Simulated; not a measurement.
# Sr2F2Bi2Se4N, a composed functional: a self-consistent calculation at fixed positions

Program: an electronic-structure code (development build), plane waves with its own PAW datasets. The cell is a crystal's, with a point defect. It was generated, and needn't be a real material.

## Input

Lengths are in Å, energies in eV and positions fractional. Keys for the starting density, mixing and convergence are left out.

```yaml
crystal:
  lattice:
    - [4.25303, 0.020798, -0.06746]
    - [0.020798, 4.358785, 0.046587]
    - [-0.228462, 0.157772, 14.67793]
  atoms:
    - { symbol: Sr, position: [0.271091, 0.223421, 0.089392] }
    - { symbol: Sr, position: [0.781265, 0.71329, 0.899321] }
    - { symbol: F, position: [0.763941, 0.24542, 0.98712] }
    - { symbol: F, position: [0.254536, 0.79755, 0.995396] }
    - { symbol: Bi, position: [0.283237, 0.219892, 0.611095] }
    - { symbol: Bi, position: [0.81452, 0.74742, 0.352707] }
    - { symbol: Se, position: [0.236738, 0.262058, 0.373529] }
    - { symbol: Se, position: [0.710522, 0.704748, 0.6374] }
    - { symbol: Se, position: [0.241373, 0.220319, 0.819594] }
    - { symbol: Se, position: [0.74046, 0.822117, 0.186932] }
    - { symbol: "N", position: [0.806068, 0.182282, 0.746236] }
kpoints:
  mp_grid: { grid: [4, 4, 2], shift: [0.0, 0.5, 0.5] }
magnetization:
  spin_polarized: false
scf:
  occupations: { method: cold, width: 0.0202 }
  lower_state_search: "off"
hamiltonian:
  pseudopotentials: { kind: paw }
  xc: { exchange: { slater: 0.61, rpbe: 0.39 }, correlation: lyp }
basis:
  ecutwfc: 420
```

## Result

- Free energy: -54747.9217 eV per cell, -4977.0838 eV per atom (its zero depends on the PAW datasets)
- Energy extrapolated to zero smearing: -54747.9209 eV per cell
- Valence electrons: 133
- k-points at the start of the run: 16
- Spin: not polarised

Electrons near each atom are the smooth valence density's integral over a sphere (radii in Å: Sr 1.40, F 0.96, Bi 1.40, Se 1.40, N 1.02). The spheres may overlap, only waves up to 11 Å⁻¹ are summed, and the values aren't ionic charges.

| Atom | Electrons |
|---|---|
| Sr 1 | 8.01 |
| Sr 2 | 8.02 |
| F 3 | 6.68 |
| F 4 | 6.68 |
| Bi 5 | 12.60 |
| Bi 6 | 12.78 |
| Se 7 | 14.92 |
| Se 8 | 14.83 |
| Se 9 | 14.95 |
| Se 10 | 15.14 |
| N 11 | 4.40 |

Long-wave Fourier components of the smooth valence density, as its integral over the cell times exp(-iG·r), in electrons:

| h k l | d, Å | Re | Im |
|---|---|---|---|
| 0 0 1 | 14.670 | 1.22 | 4.46 |
| 0 0 2 | 7.335 | -9.06 | 2.36 |
| 0 0 3 | 4.890 | 21.7 | 2.65 |
| 0 1 0 | 4.358 | 8.74 | -5.40 |
| 1 0 0 | 4.251 | 1.94 | 2.89 |
| 0 1 1 | 4.202 | 22.1 | -2.22 |
| 0 1 -1 | 4.153 | -8.79 | 4.65 |
| 1 0 -1 | 4.118 | -6.64 | 5.79 |
| 1 0 1 | 4.049 | 8.82 | -1.83 |
| 0 1 2 | 3.783 | 8.64 | -7.11 |
| 1 0 -2 | 3.730 | -15.4 | -23.3 |
| 0 1 -2 | 3.711 | -16.7 | 0.20 |
| 0 0 4 | 3.667 | -35.6 | -2.81 |
| 1 0 2 | 3.629 | 12.0 | 1.42 |

This state isn't known to be the ground state.
